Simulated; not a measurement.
# Cu2La2Se2O2, PBE +U: a self-consistent calculation at fixed positions

Program: an electronic-structure code (development build), plane waves with its own PAW datasets. The cell is strained, with displaced atoms. It was generated, and needn't be a real material.

## Input

Lengths are in Å, energies in eV and positions fractional. Keys for the starting density, mixing and convergence are left out.

```yaml
crystal:
  lattice:
    - [4.202443, -0.019219, 0.004589]
    - [-0.019219, 4.157899, -0.042011]
    - [0.009925, -0.090874, 8.793679]
  atoms:
    - { symbol: Cu, position: [0.226445, 0.765168, 0.495433] }
    - { symbol: Cu, position: [0.728142, 0.256681, 0.504748] }
    - { symbol: La, position: [0.230268, 0.248159, 0.137107] }
    - { symbol: La, position: [0.749582, 0.746178, 0.852877] }
    - { symbol: Se, position: [0.298974, 0.250862, 0.669741] }
    - { symbol: Se, position: [0.771103, 0.745087, 0.339482] }
    - { symbol: O, position: [0.253173, 0.723693, 0.009193] }
    - { symbol: O, position: [0.7486, 0.272004, 0.990697] }
kpoints:
  mp_grid: { grid: [4, 4, 2], shift: [0.0, 0.5, 0.0] }
magnetization:
  spin_polarized: true
scf:
  occupations: { method: fermi_dirac }
hamiltonian:
  pseudopotentials: { kind: paw }
  xc: pbe
  hubbard:
    projectors: all-electron-ortho-atomic
    sites: [{ species: Cu, l: d, u_eff: 3.99 }]
basis:
  ecutwfc: 420
```

## Result

- Free energy: -37833.6862 eV per cell, -4729.2108 eV per atom (its zero depends on the PAW datasets)
- Energy extrapolated to zero smearing: -37833.6862 eV per cell
- Valence electrons: 104
- k-points at the start of the run: 16
- Spin: collinear, with every site's spin moment under 0.01 μB

Electrons near each atom are the smooth valence density's integral over a sphere (radii in Å: Cu 1.40, La 1.40, Se 1.40, O 0.95). The spheres may overlap, only waves up to 11 Å⁻¹ are summed, and the values aren't ionic charges.

| Atom | Electrons |
|---|---|
| Cu 1 | 18.53 |
| Cu 2 | 18.57 |
| La 3 | 8.21 |
| La 4 | 8.19 |
| Se 5 | 15.16 |
| Se 6 | 15.18 |
| O 7 | 5.67 |
| O 8 | 5.67 |

Long-wave Fourier components of the smooth valence density, as its integral over the cell times exp(-iG·r), in electrons:

| h k l | d, Å | Re | Im |
|---|---|---|---|
| 0 0 1 | 8.792 | -28.4 | 0.85 |
| 0 0 2 | 4.396 | 28.4 | 0.53 |
| 1 0 0 | 4.202 | -1.44 | 0.56 |
| 0 1 0 | 4.157 | -1.30 | -0.10 |
| 1 0 1 | 3.795 | 11.7 | -6.52 |
| 1 0 -1 | 3.788 | -9.58 | 4.28 |
| 0 1 -1 | 3.788 | -16.5 | -0.91 |
| 0 1 1 | 3.729 | 12.1 | -0.79 |
| 0 1 -2 | 3.052 | 27.6 | 0.81 |
| 1 0 2 | 3.041 | -25.0 | 4.24 |
| 1 0 -2 | 3.034 | 27.1 | -3.46 |
| 0 1 2 | 2.990 | -27.8 | 0.29 |
| 1 -1 0 | 2.969 | -8.46 | -10.6 |
| 1 1 0 | 2.942 | 9.12 | 6.02 |

This state isn't known to be the ground state.
